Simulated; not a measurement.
# Cu2Dy2, PBE +U: a self-consistent calculation at fixed positions

Program: an electronic-structure code (development build), plane waves with its own PAW datasets. The cell matches entry 1524193 of the Crystallography Open Database, at 1.018 times its volume per atom.

## Input

Lengths are in Å, energies in eV and positions fractional. Keys for the starting density, mixing and convergence are left out.

```yaml
crystal:
  lattice:
    - [3.48035159, 0.0, 3.48035159]
    - [0.0, 3.48035159, 0.0]
    - [3.48035159, 0.0, -3.48035159]
  atoms:
    - { symbol: Cu, position: [0.0, 0.0, 0.0], spin: 1.0 }
    - { symbol: Cu, position: [0.5, 0.0, 0.5], spin: -1.0 }
    - { symbol: Dy, position: [0.0, 0.5, 0.5], spin: 5.0 }
    - { symbol: Dy, position: [0.5, 0.5, 0.0], spin: -5.0 }
kpoints:
  mp_grid: { grid: [4, 5, 4], shift: [0.0, 0.0, 0.0] }
magnetization:
  spin_polarized: true
scf:
  occupations: { method: fermi_dirac }
hamiltonian:
  pseudopotentials: { kind: paw }
  xc: pbe
  hubbard:
    projectors: all-electron-ortho-atomic
    sites:
      - { species: Cu, l: d, u_eff: 1.05 }
      - { species: Dy, l: f, u_eff: 3.52 }
basis:
  ecutwfc: 420
```

## Result

- Free energy: -34460.7148 eV per cell, -8615.1787 eV per atom (its zero depends on the PAW datasets)
- Energy extrapolated to zero smearing: -34460.6390 eV per cell
- Valence electrons: 78
- k-points at the start of the run: 27
- Spin: collinear
- Total spin moment of the cell: about 0.0 μB

Electrons near each atom are the smooth valence density's integral over a sphere (radii in Å: Cu 1.40, Dy 1.40). The spheres may overlap, only waves up to 11 Å⁻¹ are summed, and the values aren't ionic charges. The spin moments are the program's own, from other spheres that don't overlap.

| Atom | Electrons | Spin moment, μB |
|---|---|---|
| Cu 1 | 18.46 | 0.00 |
| Cu 2 | 18.46 | 0.00 |
| Dy 3 | 17.70 | 4.91 |
| Dy 4 | 17.70 | -4.91 |

Long-wave Fourier components of the smooth valence density, as its integral over the cell times exp(-iG·r), in electrons:

| h k l | d, Å | Re | Im |
|---|---|---|---|
| 1 0 1 | 3.480 | 3.49 | 0.00 |
| 0 1 0 | 3.480 | 3.46 | 0.00 |
| 1 0 -1 | 3.480 | 3.49 | 0.00 |
| 0 0 2 | 2.461 | 47.5 | 0.00 |
| 1 1 1 | 2.461 | 47.5 | 0.00 |
| 1 1 -1 | 2.461 | 47.5 | 0.00 |
| 1 -1 1 | 2.461 | 47.5 | 0.00 |
| 1 -1 -1 | 2.461 | 47.5 | 0.00 |
| 2 0 0 | 2.461 | 47.5 | 0.00 |
| 2 1 0 | 2.009 | 5.31 | 0.00 |
| 2 -1 0 | 2.009 | 5.31 | 0.00 |
| 0 1 2 | 2.009 | 5.31 | 0.00 |
| 0 1 -2 | 2.009 | 5.31 | 0.00 |
| 2 0 2 | 1.740 | 34.2 | 0.00 |

This state isn't known to be the ground state. An open f shell has many self-consistent states, and a run often ends in a higher one.
